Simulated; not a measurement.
# Li4H4Rh, PBE: a self-consistent calculation at fixed positions

Program: an electronic-structure code (development build), plane waves with its own PAW datasets. The cell is strained, with displaced atoms. It was generated, and needn't be a real material.

## Input

Lengths are in Å, energies in eV and positions fractional. Keys for the starting density, mixing and convergence are left out.

```yaml
crystal:
  lattice:
    - [-0.028741, 0.006937, 4.014424]
    - [3.163514, -3.149768, 1.979723]
    - [3.232875, 3.190389, -2.024011]
  atoms:
    - { symbol: Li, position: [0.193951, 0.178196, 0.595423] }
    - { symbol: Li, position: [0.381786, 0.375547, 0.180455] }
    - { symbol: Li, position: [0.774942, 0.80918, 0.381226] }
    - { symbol: Li, position: [0.589075, 0.616553, 0.820494] }
    - { symbol: H, position: [0.290652, 0.773657, 0.338538] }
    - { symbol: H, position: [0.061133, 0.611581, 0.763085] }
    - { symbol: H, position: [0.705336, 0.226507, 0.656937] }
    - { symbol: H, position: [0.964093, 0.367685, 0.225185] }
    - { symbol: Rh, position: [0.007184, 0.005492, 0.006663] }
kpoints:
  mp_grid: { grid: [5, 4, 4], shift: [0.0, 0.5, 0.5] }
magnetization:
  spin_polarized: false
scf:
  occupations: { method: fermi_dirac }
  lower_state_search: "off"
hamiltonian:
  pseudopotentials: { kind: paw }
  xc: pbe
basis:
  ecutwfc: 420
```

## Result

- Free energy: -7288.2159 eV per cell, -809.8018 eV per atom (its zero depends on the PAW datasets)
- Energy extrapolated to zero smearing: -7288.1853 eV per cell
- Valence electrons: 33
- k-points at the start of the run: 40
- Spin: not polarised

Electrons near each atom are the smooth valence density's integral over a sphere (radii in Å: Li 1.40, H 0.66, Rh 1.40). The spheres may overlap, only waves up to 11 Å⁻¹ are summed, and the values aren't ionic charges.

| Atom | Electrons |
|---|---|
| Li 1 | 2.89 |
| Li 2 | 2.93 |
| Li 3 | 2.88 |
| Li 4 | 2.87 |
| H 5 | 0.66 |
| H 6 | 0.62 |
| H 7 | 0.65 |
| H 8 | 0.65 |
| Rh 9 | 16.22 |

Long-wave Fourier components of the smooth valence density, as its integral over the cell times exp(-iG·r), in electrons:

| h k l | d, Å | Re | Im |
|---|---|---|---|
| 0 0 1 | 4.534 | 11.5 | -0.86 |
| 0 1 0 | 4.476 | 11.3 | -0.58 |
| 1 0 -1 | 3.422 | 10.6 | -0.02 |
| 1 0 0 | 3.398 | 10.6 | -0.87 |
| 1 1 -1 | 3.387 | 10.4 | -0.85 |
| 1 1 0 | 3.378 | 9.80 | -1.27 |
| 0 1 1 | 3.198 | 8.66 | -0.96 |
| 0 1 -1 | 3.173 | 8.59 | 0.30 |
| 1 0 -2 | 2.347 | 12.7 | 0.67 |
| 1 -1 -1 | 2.335 | 6.89 | 0.54 |
| 1 1 -2 | 2.331 | 6.65 | -0.37 |
| 1 0 1 | 2.324 | 6.22 | -0.79 |
| 1 1 1 | 2.323 | 12.4 | -0.01 |
| 1 -1 0 | 2.322 | 12.5 | 0.45 |

This state isn't known to be the ground state.
